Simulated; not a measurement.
# Si2LuHg2, r2SCAN: a self-consistent calculation at fixed positions

Program: an electronic-structure code (development build), plane waves with its own PAW datasets. The cell is a known structure type with other elements put in, then strained and with its atoms displaced. It was generated, and needn't be a real material.

## Input

Lengths are in Å, energies in eV and positions fractional. Keys for the starting density, mixing and convergence are left out.

```yaml
crystal:
  lattice:
    - [-0.009744, 4.454636, 0.005336]
    - [4.454613, -0.009744, 0.002536]
    - [2.219357, 2.215971, -5.412043]
  atoms:
    - { symbol: Si, position: [0.389912, 0.415936, 0.262507] }
    - { symbol: Si, position: [0.682752, 0.671023, 0.711239] }
    - { symbol: Lu, position: [0.011167, 0.971155, 0.003894] }
    - { symbol: Hg, position: [0.713904, 0.263967, 0.504819] }
    - { symbol: Hg, position: [0.251778, 0.73714, 0.483497] }
kpoints:
  mp_grid: { grid: [5, 5, 4], shift: [0.5, 0.5, 0.5] }
magnetization:
  spin_polarized: false
scf:
  occupations: { method: fermi_dirac }
  lower_state_search: "off"
hamiltonian:
  pseudopotentials: { kind: paw }
  xc: r2scan
basis:
  ecutwfc: 500
```

## Result

- Free energy: -43674.6913 eV per cell, -8734.9383 eV per atom (its zero depends on the PAW datasets)
- Energy extrapolated to zero smearing: -43674.6502 eV per cell
- Valence electrons: 73
- k-points at the start of the run: 50
- Spin: not polarised

Electrons near each atom are the smooth valence density's integral over a sphere (radii in Å: Si 1.40, Lu 1.40, Hg 1.40). The spheres may overlap, only waves up to 11 Å⁻¹ are summed, and the values aren't ionic charges.

| Atom | Electrons |
|---|---|
| Si 1 | 3.58 |
| Si 2 | 3.45 |
| Lu 3 | 22.59 |
| Hg 4 | 18.96 |
| Hg 5 | 19.00 |

Long-wave Fourier components of the smooth valence density, as its integral over the cell times exp(-iG·r), in electrons:

| h k l | d, Å | Re | Im |
|---|---|---|---|
| 0 0 1 | 5.416 | -13.2 | -1.87 |
| 1 0 0 | 4.123 | 13.7 | -1.21 |
| 0 1 0 | 4.122 | 14.1 | 4.40 |
| 0 1 1 | 4.118 | 21.7 | 3.78 |
| 1 0 1 | 4.116 | 18.5 | -1.23 |
| 1 -1 0 | 3.157 | -5.96 | -7.13 |
| 1 1 1 | 3.143 | -6.12 | -3.12 |
| 1 0 -1 | 2.808 | 22.2 | -0.88 |
| 0 1 -1 | 2.807 | 17.7 | 2.89 |
| 0 1 2 | 2.803 | 12.7 | 1.67 |
| 1 0 2 | 2.802 | 18.0 | -1.95 |
| 1 -1 -1 | 2.728 | 37.3 | -1.97 |
| 1 -1 1 | 2.726 | 37.9 | -1.06 |
| 1 1 0 | 2.721 | 38.5 | 4.35 |

This state isn't known to be the ground state.
